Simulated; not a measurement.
# Sn4Co4Er4, a composed functional: a self-consistent calculation at fixed positions

Program: an electronic-structure code (development build), plane waves with its own PAW datasets. The cell matches entry 1527132 of the Crystallography Open Database, at 1.032 times its volume per atom.

## Input

Lengths are in Å, energies in eV and positions fractional. Keys for the starting density, mixing and convergence are left out.

```yaml
crystal:
  lattice:
    - [7.177039, 0.0, 0.0]
    - [0.0, 4.543504, 0.0]
    - [0.0, 0.0, 7.524673]
  atoms:
    - { symbol: Sn, position: [0.756, 0.25, 0.623] }
    - { symbol: Sn, position: [0.744, 0.75, 0.123] }
    - { symbol: Sn, position: [0.256, 0.25, 0.877] }
    - { symbol: Sn, position: [0.244, 0.75, 0.377] }
    - { symbol: Co, position: [0.142, 0.25, 0.561] }
    - { symbol: Co, position: [0.358, 0.75, 0.061] }
    - { symbol: Co, position: [0.642, 0.25, 0.939] }
    - { symbol: Co, position: [0.858, 0.75, 0.439] }
    - { symbol: Er, position: [0.021, 0.25, 0.18] }
    - { symbol: Er, position: [0.479, 0.75, 0.68] }
    - { symbol: Er, position: [0.521, 0.25, 0.32] }
    - { symbol: Er, position: [0.979, 0.75, 0.82] }
kpoints:
  mp_grid: { grid: [3, 4, 3], shift: [0.5, 0.5, 0.5] }
magnetization:
  spin_polarized: false
scf:
  occupations: { method: fermi_dirac }
  lower_state_search: standard
hamiltonian:
  pseudopotentials: { kind: paw }
  xc: { exchange: r2scan, correlation: pbesol }
basis:
  ecutwfc: 500
```

## Result

- Free energy: -93166.8664 eV per cell, -7763.9055 eV per atom (its zero depends on the PAW datasets)
- Energy extrapolated to zero smearing: -93166.0207 eV per cell
- Valence electrons: 212
- k-points at the start of the run: 8
- Spin: not polarised

Electrons near each atom are the smooth valence density's integral over a sphere (radii in Å: Sn 1.40, Co 1.39, Er 1.40). The spheres may overlap, only waves up to 11 Å⁻¹ are summed, and the values aren't ionic charges.

| Atom | Electrons |
|---|---|
| Sn 1 | 12.53 |
| Sn 2 | 12.53 |
| Sn 3 | 12.53 |
| Sn 4 | 12.53 |
| Co 5 | 16.50 |
| Co 6 | 16.50 |
| Co 7 | 16.50 |
| Co 8 | 16.50 |
| Er 9 | 20.02 |
| Er 10 | 20.02 |
| Er 11 | 20.02 |
| Er 12 | 20.02 |

Long-wave Fourier components of the smooth valence density, as its integral over the cell times exp(-iG·r), in electrons:

| h k l | d, Å | Re | Im |
|---|---|---|---|
| 1 0 1 | 5.194 | -5.33 | 0.00 |
| 1 0 -1 | 5.194 | -5.33 | 0.00 |
| 0 1 1 | 3.889 | -11.6 | 0.00 |
| 0 1 -1 | 3.889 | 11.6 | 0.00 |
| 0 0 2 | 3.762 | -0.68 | 0.00 |
| 2 0 0 | 3.588 | 12.7 | 0.00 |
| 1 1 1 | 3.420 | 9.36 | 0.00 |
| 1 1 -1 | 3.420 | 9.36 | 0.00 |
| 1 -1 1 | 3.420 | -9.36 | 0.00 |
| 1 -1 -1 | 3.420 | -9.36 | 0.00 |
| 1 0 2 | 3.332 | 0.61 | 0.00 |
| 1 0 -2 | 3.332 | -0.61 | 0.00 |
| 2 0 1 | 3.239 | 3.03 | 0.00 |
| 2 0 -1 | 3.239 | -3.03 | 0.00 |

This state isn't known to be the ground state.
